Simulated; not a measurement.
# K4S8As4, PBE: a self-consistent calculation at fixed positions

Program: an electronic-structure code (development build), plane waves with its own PAW datasets. The cell is a known structure type with other elements put in, then strained and with its atoms displaced. It was generated, and needn't be a real material.

## Input

Lengths are in Å, energies in eV and positions fractional. Keys for the starting density, mixing and convergence are left out.

```yaml
crystal:
  lattice:
    - [6.181363, -0.031096, 0.013783]
    - [-2.223902, 11.782356, 0.078755]
    - [-1.840559, -1.439958, 5.653144]
  atoms:
    - { symbol: K, position: [0.862621, 0.003901, 0.511998] }
    - { symbol: S, position: [0.656861, 0.190062, 0.22312] }
    - { symbol: S, position: [0.274449, 0.235234, 0.747364] }
    - { symbol: S, position: [0.67921, 0.693918, 0.265748] }
    - { symbol: K, position: [0.206101, 0.276092, 0.206992] }
    - { symbol: As, position: [0.305292, 0.695713, 0.140951] }
    - { symbol: As, position: [0.303614, 0.934163, 0.002533] }
    - { symbol: S, position: [0.037633, 0.02353, 0.024712] }
    - { symbol: S, position: [0.164076, 0.741138, 0.82657] }
    - { symbol: S, position: [0.438181, 0.504981, 0.542266] }
    - { symbol: S, position: [0.367248, 0.983678, 0.709362] }
    - { symbol: K, position: [0.896942, 0.502216, 0.454279] }
    - { symbol: As, position: [0.593565, 0.170599, 0.839137] }
    - { symbol: S, position: [0.114625, 0.467725, 0.955599] }
    - { symbol: As, position: [0.457584, 0.440665, 0.873642] }
    - { symbol: K, position: [0.682506, 0.759338, 0.782995] }
kpoints:
  mp_grid: { grid: [3, 2, 3], shift: [0.5, 0.5, 0.5] }
magnetization:
  spin_polarized: false
scf:
  occupations: { method: fermi_dirac }
  lower_state_search: "off"
hamiltonian:
  pseudopotentials: { kind: paw }
  xc: pbe
basis:
  ecutwfc: 420
```

## Result

- Free energy: -32800.3683 eV per cell, -2050.0230 eV per atom (its zero depends on the PAW datasets)
- Energy extrapolated to zero smearing: -32800.3677 eV per cell
- Valence electrons: 144
- k-points at the start of the run: 9
- Spin: not polarised

Electrons near each atom are the smooth valence density's integral over a sphere (radii in Å: K 1.40, S 1.32, As 1.40). The spheres may overlap, only waves up to 11 Å⁻¹ are summed, and the values aren't ionic charges.

| Atom | Electrons |
|---|---|
| K 1 | 7.86 |
| S 2 | 5.32 |
| S 3 | 5.41 |
| S 4 | 5.32 |
| K 5 | 7.92 |
| As 6 | 14.24 |
| As 7 | 14.48 |
| S 8 | 5.41 |
| S 9 | 5.61 |
| S 10 | 5.32 |
| S 11 | 5.56 |
| K 12 | 7.86 |
| As 13 | 14.24 |
| S 14 | 5.21 |
| As 15 | 13.97 |
| K 16 | 7.88 |

Long-wave Fourier components of the smooth valence density, as the integral over the cell of the density times exp(-iG·r), in electrons:

| h k l | d, Å | Re | Im |
|---|---|---|---|
| 0 1 0 | 11.424 | 1.32 | 0.27 |
| 1 -1 0 | 5.723 | -2.12 | -2.72 |
| 0 2 0 | 5.712 | 3.58 | -4.88 |
| 1 0 0 | 5.705 | -25.1 | -21.3 |
| 0 0 1 | 5.667 | 32.5 | 14.3 |
| 0 1 -1 | 5.648 | -1.19 | -2.91 |
| 1 0 -1 | 4.953 | -12.6 | -12.5 |
| 1 -2 0 | 4.679 | -6.16 | -4.37 |
| 1 1 0 | 4.650 | 10.8 | 6.71 |
| 0 1 1 | 4.650 | 15.6 | 7.17 |
| 0 2 -1 | 4.619 | -2.98 | -4.66 |
| 1 -1 -1 | 4.563 | -25.2 | -13.1 |
| 1 1 -1 | 4.525 | 28.5 | 2.30 |
| 0 3 0 | 3.808 | -1.49 | -7.81 |

This state isn't known to be the ground state.
